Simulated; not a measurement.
# Rb4Sb4Te4, r2SCAN: a self-consistent calculation at fixed positions

Program: an electronic-structure code (development build), plane waves with its own PAW datasets. The cell is a known structure type with other elements put in, then strained and with its atoms displaced. It was generated, and needn't be a real material.

## Input

Lengths are in Å, energies in eV and positions fractional. Keys for the starting density, mixing and convergence are left out.

```yaml
crystal:
  lattice:
    - [8.384501, -0.025955, -0.068937]
    - [-0.01382, 4.545154, 0.038637]
    - [-0.090608, 0.095372, 10.956763]
  atoms:
    - { symbol: Rb, position: [0.214302, 0.190536, 0.345665] }
    - { symbol: Rb, position: [0.284599, 0.749715, 0.842356] }
    - { symbol: Rb, position: [0.717064, 0.220408, 0.150888] }
    - { symbol: Rb, position: [0.774621, 0.773176, 0.659744] }
    - { symbol: Sb, position: [0.099771, 0.21325, 0.044664] }
    - { symbol: Sb, position: [0.396643, 0.756233, 0.543145] }
    - { symbol: Sb, position: [0.575217, 0.206677, 0.466551] }
    - { symbol: Sb, position: [0.921617, 0.721319, 0.988781] }
    - { symbol: Te, position: [0.046616, 0.240007, 0.641396] }
    - { symbol: Te, position: [0.389506, 0.786773, 0.155263] }
    - { symbol: Te, position: [0.591086, 0.216275, 0.843573] }
    - { symbol: Te, position: [0.909098, 0.746268, 0.375527] }
kpoints:
  mp_grid: { grid: [2, 4, 2], shift: [0.0, 0.0, 0.0] }
magnetization:
  spin_polarized: false
scf:
  occupations: { method: fermi_dirac }
  lower_state_search: "off"
hamiltonian:
  pseudopotentials: { kind: paw }
  xc: r2scan
basis:
  ecutwfc: 500
```

## Result

- Free energy: -67088.0709 eV per cell, -5590.6726 eV per atom (its zero depends on the PAW datasets)
- Energy extrapolated to zero smearing: -67087.8466 eV per cell
- Valence electrons: 160
- k-points at the start of the run: 12
- Spin: not polarised

Electrons near each atom are the smooth valence density's integral over a sphere (radii in Å: Rb 1.40, Sb 1.40, Te 1.40). The spheres may overlap, only waves up to 11 Å⁻¹ are summed, and the values aren't ionic charges.

| Atom | Electrons |
|---|---|
| Rb 1 | 7.56 |
| Rb 2 | 7.52 |
| Rb 3 | 7.52 |
| Rb 4 | 7.58 |
| Sb 5 | 13.06 |
| Sb 6 | 13.05 |
| Sb 7 | 13.03 |
| Sb 8 | 13.05 |
| Te 9 | 14.02 |
| Te 10 | 14.06 |
| Te 11 | 14.05 |
| Te 12 | 14.01 |

Long-wave Fourier components of the smooth valence density, as its integral over the cell times exp(-iG·r), in electrons:

| h k l | d, Å | Re | Im |
|---|---|---|---|
| 0 0 1 | 10.954 | -2.96 | -0.56 |
| 1 0 0 | 8.383 | 2.47 | -1.22 |
| 1 0 -1 | 6.711 | 15.0 | -0.88 |
| 1 0 1 | 6.606 | 5.43 | -4.43 |
| 0 0 2 | 5.477 | 21.7 | -6.01 |
| 1 0 -2 | 4.620 | 17.7 | 4.31 |
| 1 0 2 | 4.551 | -5.77 | -4.90 |
| 0 1 0 | 4.545 | 14.4 | 1.00 |
| 0 1 1 | 4.223 | 8.00 | -3.51 |
| 2 0 0 | 4.192 | 19.7 | 4.89 |
| 0 1 -1 | 4.173 | -10.6 | 1.86 |
| 1 -1 0 | 4.005 | -10.1 | -2.83 |
| 1 1 0 | 3.985 | -1.78 | -1.57 |
| 2 0 -1 | 3.937 | -20.7 | -9.57 |

This state isn't known to be the ground state.
